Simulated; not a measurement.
# LaS, PBE: a self-consistent calculation at fixed positions

Program: an electronic-structure code (development build), plane waves with its own PAW datasets. The cell is a known structure type with other elements put in, at an estimated volume. It was generated, and needn't be a real material.

## Input

Lengths are in Å, energies in eV and positions fractional. Keys for the starting density, mixing and convergence are left out.

```yaml
crystal:
  lattice:
    - [0.0, 2.945393, 2.945393]
    - [2.945393, 0.0, 2.945393]
    - [2.945393, 2.945393, 0.0]
  atoms:
    - { symbol: La, position: [0.0, 0.0, 0.0] }
    - { symbol: S, position: [0.5, 0.5, 0.5] }
kpoints:
  mp_grid: { grid: [5, 5, 5], shift: [0.0, 0.0, 0.0] }
magnetization:
  spin_polarized: false
scf:
  occupations: { method: fermi_dirac }
  lower_state_search: "off"
hamiltonian:
  pseudopotentials: { kind: paw }
  xc: pbe
basis:
  ecutwfc: 420
```

## Result

- Free energy: -7156.5344 eV per cell, -3578.2672 eV per atom (its zero depends on the PAW datasets)
- Energy extrapolated to zero smearing: -7156.5159 eV per cell
- Valence electrons: 17
- k-points at the start of the run: 10
- Spin: not polarised

Electrons near each atom are the smooth valence density's integral over a sphere (radii in Å: La 1.40, S 1.32). The spheres may overlap, only waves up to 11 Å⁻¹ are summed, and the values aren't ionic charges.

| Atom | Electrons |
|---|---|
| La 1 | 8.24 |
| S 2 | 5.43 |

Long-wave Fourier components of the smooth valence density, as its integral over the cell times exp(-iG·r), in electrons:

| h k l | d, Å | Re | Im |
|---|---|---|---|
| 0 0 1 | 3.401 | 1.64 | 0.00 |
| 0 1 0 | 3.401 | 1.64 | 0.00 |
| 1 0 0 | 3.401 | 1.64 | 0.00 |
| 1 1 1 | 3.401 | 1.64 | 0.00 |
| 0 1 1 | 2.945 | 6.45 | 0.00 |
| 1 0 1 | 2.945 | 6.45 | 0.00 |
| 1 1 0 | 2.945 | 6.45 | 0.00 |
| 0 1 -1 | 2.083 | 2.61 | 0.00 |
| 1 0 -1 | 2.083 | 2.61 | 0.00 |
| 1 1 2 | 2.083 | 2.61 | 0.00 |
| 1 2 1 | 2.083 | 2.61 | 0.00 |
| 1 -1 0 | 2.083 | 2.61 | 0.00 |
| 2 1 1 | 2.083 | 2.61 | 0.00 |
| 0 1 2 | 1.776 | 0.47 | 0.00 |

This state isn't known to be the ground state.
